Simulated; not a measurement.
# Se2Na2Cu2, LC-ωPBE: a self-consistent calculation at fixed positions

Program: an electronic-structure code (development build), plane waves with its own PAW datasets. The cell matches entry 7221370 of the Crystallography Open Database, at 1.004 times its volume per atom.

## Input

Lengths are in Å, energies in eV and positions fractional. Keys for the starting density, mixing and convergence are left out.

```yaml
crystal:
  lattice:
    - [4.105466, 0.0, 0.0]
    - [0.0, 4.105466, 0.0]
    - [0.0, 0.0, 6.829092]
  atoms:
    - { symbol: Se, position: [0.25, 0.25, 0.723] }
    - { symbol: Se, position: [0.75, 0.75, 0.277] }
    - { symbol: Na, position: [0.25, 0.25, 0.151] }
    - { symbol: Na, position: [0.75, 0.75, 0.849] }
    - { symbol: Cu, position: [0.75, 0.25, 0.5], spin: 1.0 }
    - { symbol: Cu, position: [0.25, 0.75, 0.5], spin: 1.0 }
kpoints:
  mp_grid: { grid: [3, 3, 2], shift: [0, 0, 0] }
magnetization:
  spin_polarized: true
scf:
  occupations: { method: fermi_dirac }
hamiltonian:
  pseudopotentials: { kind: paw }
  xc: lc_wpbe
basis:
  ecutwfc: 420
```

## Result

The hybrid ran on the mesh above. Its free energy and density were then corrected to a 5×5×3 mesh, by adding the change that a PBE run showed between the two meshes.

- Free energy: -27171.2506 eV per cell, -4528.5418 eV per atom (its zero depends on the PAW datasets)
- Valence electrons: 88
- k-points at the start of the run: 6
- Spin: collinear, with every site's spin moment under 0.01 μB

Electrons near each atom are the smooth valence density's integral over a sphere (radii in Å: Se 1.40, Na 1.40, Cu 1.40). The spheres may overlap, only waves up to 11 Å⁻¹ are summed, and the values aren't ionic charges.

| Atom | Electrons |
|---|---|
| Se 1 | 15.19 |
| Se 2 | 15.19 |
| Na 3 | 8.30 |
| Na 4 | 8.30 |
| Cu 5 | 18.43 |
| Cu 6 | 18.43 |

Long-wave Fourier components of the smooth valence density, as its integral over the cell times exp(-iG·r), in electrons:

| h k l | d, Å | Re | Im |
|---|---|---|---|
| 0 0 1 | 6.829 | -31.2 | 0.00 |
| 0 1 1 | 3.519 | 12.2 | 0.00 |
| 0 1 -1 | 3.519 | -12.2 | 0.00 |
| 1 0 1 | 3.519 | 12.2 | 0.00 |
| 1 0 -1 | 3.519 | -12.2 | 0.00 |
| 0 0 2 | 3.414 | 3.85 | 0.00 |
| 1 1 0 | 2.903 | -5.67 | 0.00 |
| 1 -1 0 | 2.903 | 5.67 | 0.00 |
| 1 1 1 | 2.672 | -31.7 | 0.00 |
| 1 1 -1 | 2.672 | -31.7 | 0.00 |
| 1 -1 1 | 2.672 | 31.7 | 0.00 |
| 1 -1 -1 | 2.672 | 31.7 | 0.00 |
| 0 1 2 | 2.625 | -18.3 | 0.00 |
| 0 1 -2 | 2.625 | 18.3 | 0.00 |

This state isn't known to be the ground state.
